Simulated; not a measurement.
# Sr4In2Se8, r2SCAN: a self-consistent calculation at fixed positions

Program: an electronic-structure code (development build), plane waves with its own PAW datasets. The cell is a known structure type with other elements put in, then strained and with its atoms displaced. It was generated, and needn't be a real material.

## Input

Lengths are in Å, energies in eV and positions fractional. Keys for the starting density, mixing and convergence are left out.

```yaml
crystal:
  lattice:
    - [-10.598218, -0.041052, -0.182758]
    - [0.045127, -5.310543, 3.706025]
    - [0.087553, 5.282714, 3.66641]
  atoms:
    - { symbol: Sr, position: [0.006461, 0.2205, 0.224632] }
    - { symbol: Sr, position: [0.504643, 0.186163, 0.21294] }
    - { symbol: Sr, position: [0.748216, 0.468101, 0.869425] }
    - { symbol: Sr, position: [0.23077, 0.857083, 0.474814] }
    - { symbol: In, position: [0.749942, 0.893695, 0.462797] }
    - { symbol: In, position: [0.264464, 0.448909, 0.908993] }
    - { symbol: Se, position: [0.940941, 0.104306, 0.671415] }
    - { symbol: Se, position: [0.06701, 0.665349, 0.09828] }
    - { symbol: Se, position: [0.5577, 0.124971, 0.63798] }
    - { symbol: Se, position: [0.428468, 0.640903, 0.114124] }
    - { symbol: Se, position: [0.760125, 0.513181, 0.381022] }
    - { symbol: Se, position: [0.241296, 0.383178, 0.534805] }
    - { symbol: Se, position: [0.751212, 0.964478, 0.10734] }
    - { symbol: Se, position: [0.25042, 0.059748, 0.965516] }
kpoints:
  mp_grid: { grid: [2, 3, 3], shift: [0.5, 0.0, 0.5] }
magnetization:
  spin_polarized: false
scf:
  occupations: { method: gaussian, width: 0.0142 }
  lower_state_search: "off"
hamiltonian:
  pseudopotentials: { kind: paw }
  xc: r2scan
basis:
  ecutwfc: 500
```

## Result

- Free energy: -69287.3172 eV per cell, -4949.0941 eV per atom (its zero depends on the PAW datasets)
- Energy extrapolated to zero smearing: -69287.3161 eV per cell
- Valence electrons: 194
- k-points at the start of the run: 9
- Spin: not polarised

Electrons near each atom are the smooth valence density's integral over a sphere (radii in Å: Sr 1.40, In 1.40, Se 1.40). The spheres may overlap, only waves up to 11 Å⁻¹ are summed, and the values aren't ionic charges.

| Atom | Electrons |
|---|---|
| Sr 1 | 7.98 |
| Sr 2 | 7.99 |
| Sr 3 | 8.01 |
| Sr 4 | 8.02 |
| In 5 | 11.72 |
| In 6 | 11.88 |
| Se 7 | 15.06 |
| Se 8 | 15.04 |
| Se 9 | 15.08 |
| Se 10 | 15.23 |
| Se 11 | 15.19 |
| Se 12 | 15.21 |
| Se 13 | 15.14 |
| Se 14 | 15.06 |

Long-wave Fourier components of the smooth valence density, as its integral over the cell times exp(-iG·r), in electrons:

| h k l | d, Å | Re | Im |
|---|---|---|---|
| 1 0 0 | 10.593 | 1.93 | -1.94 |
| 0 1 0 | 6.071 | 7.58 | -12.9 |
| 0 0 1 | 6.027 | 6.35 | -14.1 |
| 1 -1 0 | 5.324 | 6.49 | 15.3 |
| 1 0 -1 | 5.316 | -10.7 | -22.3 |
| 2 0 0 | 5.296 | -37.6 | 0.18 |
| 0 1 -1 | 5.296 | -32.0 | 4.35 |
| 1 1 0 | 5.213 | -4.05 | 20.7 |
| 1 0 1 | 5.165 | 9.84 | -19.9 |
| 1 1 -1 | 4.753 | 9.93 | -2.85 |
| 1 -1 1 | 4.722 | -3.25 | 2.83 |
| 2 0 -1 | 4.046 | 7.39 | 5.86 |
| 2 -1 0 | 4.040 | 10.4 | 3.95 |
| 2 1 0 | 3.944 | 9.06 | -10.9 |

This state isn't known to be the ground state.
